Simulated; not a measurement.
# F6OsPd, a composed functional: a self-consistent calculation at fixed positions

Program: an electronic-structure code (development build), plane waves with its own PAW datasets. The cell is a known structure type with other elements put in, then strained and with its atoms displaced. It was generated, and needn't be a real material.

## Input

Lengths are in Å, energies in eV and positions fractional. Keys for the starting density, mixing and convergence are left out.

```yaml
crystal:
  lattice:
    - [4.993163, 0.038071, 0.056421]
    - [-2.463611, 4.368762, 0.006405]
    - [-2.432317, 1.481305, 4.656206]
  atoms:
    - { symbol: F, position: [0.248969, 0.07153, 0.750458] }
    - { symbol: F, position: [0.927277, 0.424185, 0.754504] }
    - { symbol: F, position: [0.586954, 0.761081, 0.752319] }
    - { symbol: F, position: [0.742669, 0.901904, 0.229972] }
    - { symbol: F, position: [0.115712, 0.584612, 0.257445] }
    - { symbol: F, position: [0.413947, 0.257547, 0.240555] }
    - { symbol: Os, position: [0.48474, 0.47881, 0.4992] }
    - { symbol: Pd, position: [0.028908, 0.010829, 0.99942] }
kpoints:
  mp_grid: { grid: [4, 4, 4], shift: [0.5, 0.5, 0.0] }
magnetization:
  spin_polarized: false
scf:
  occupations: { method: methfessel_paxton, width: 0.0455 }
  lower_state_search: "off"
hamiltonian:
  pseudopotentials: { kind: paw }
  xc: { exchange: slater, correlation: pbe }
basis:
  ecutwfc: 420
```

## Result

- Free energy: -22521.9964 eV per cell, -2815.2495 eV per atom (its zero depends on the PAW datasets)
- Energy extrapolated to zero smearing: -22521.9967 eV per cell
- Valence electrons: 76
- k-points at the start of the run: 32
- Spin: not polarised

Electrons near each atom are the smooth valence density's integral over a sphere (radii in Å: F 0.96, Os 1.40, Pd 1.40). The spheres may overlap, only waves up to 11 Å⁻¹ are summed, and the values aren't ionic charges.

| Atom | Electrons |
|---|---|
| F 1 | 6.68 |
| F 2 | 6.61 |
| F 3 | 6.59 |
| F 4 | 6.63 |
| F 5 | 6.69 |
| F 6 | 6.67 |
| Os 7 | 14.89 |
| Pd 8 | 17.53 |

Long-wave Fourier components of the smooth valence density, as its integral over the cell times exp(-iG·r), in electrons:

| h k l | d, Å | Re | Im |
|---|---|---|---|
| 0 0 1 | 4.671 | 3.61 | 0.08 |
| 1 0 0 | 4.202 | 1.66 | -4.89 |
| 0 1 0 | 4.168 | 2.49 | -1.25 |
| 1 -1 -1 | 4.107 | 2.10 | 0.53 |
| 0 1 1 | 3.745 | 24.2 | 1.59 |
| 1 -1 0 | 3.691 | 23.6 | -0.55 |
| 1 0 -1 | 3.661 | 23.6 | -1.80 |
| 1 0 1 | 2.770 | 17.5 | 0.71 |
| 0 1 -1 | 2.717 | 19.2 | -0.66 |
| 1 -1 -2 | 2.704 | 18.0 | -0.97 |
| 1 1 0 | 2.540 | 2.34 | -0.28 |
| 1 -2 -1 | 2.507 | 4.42 | -1.17 |
| 2 -1 -1 | 2.496 | 0.89 | -0.97 |
| 0 1 2 | 2.379 | 2.57 | -3.86 |

This state isn't known to be the ground state.
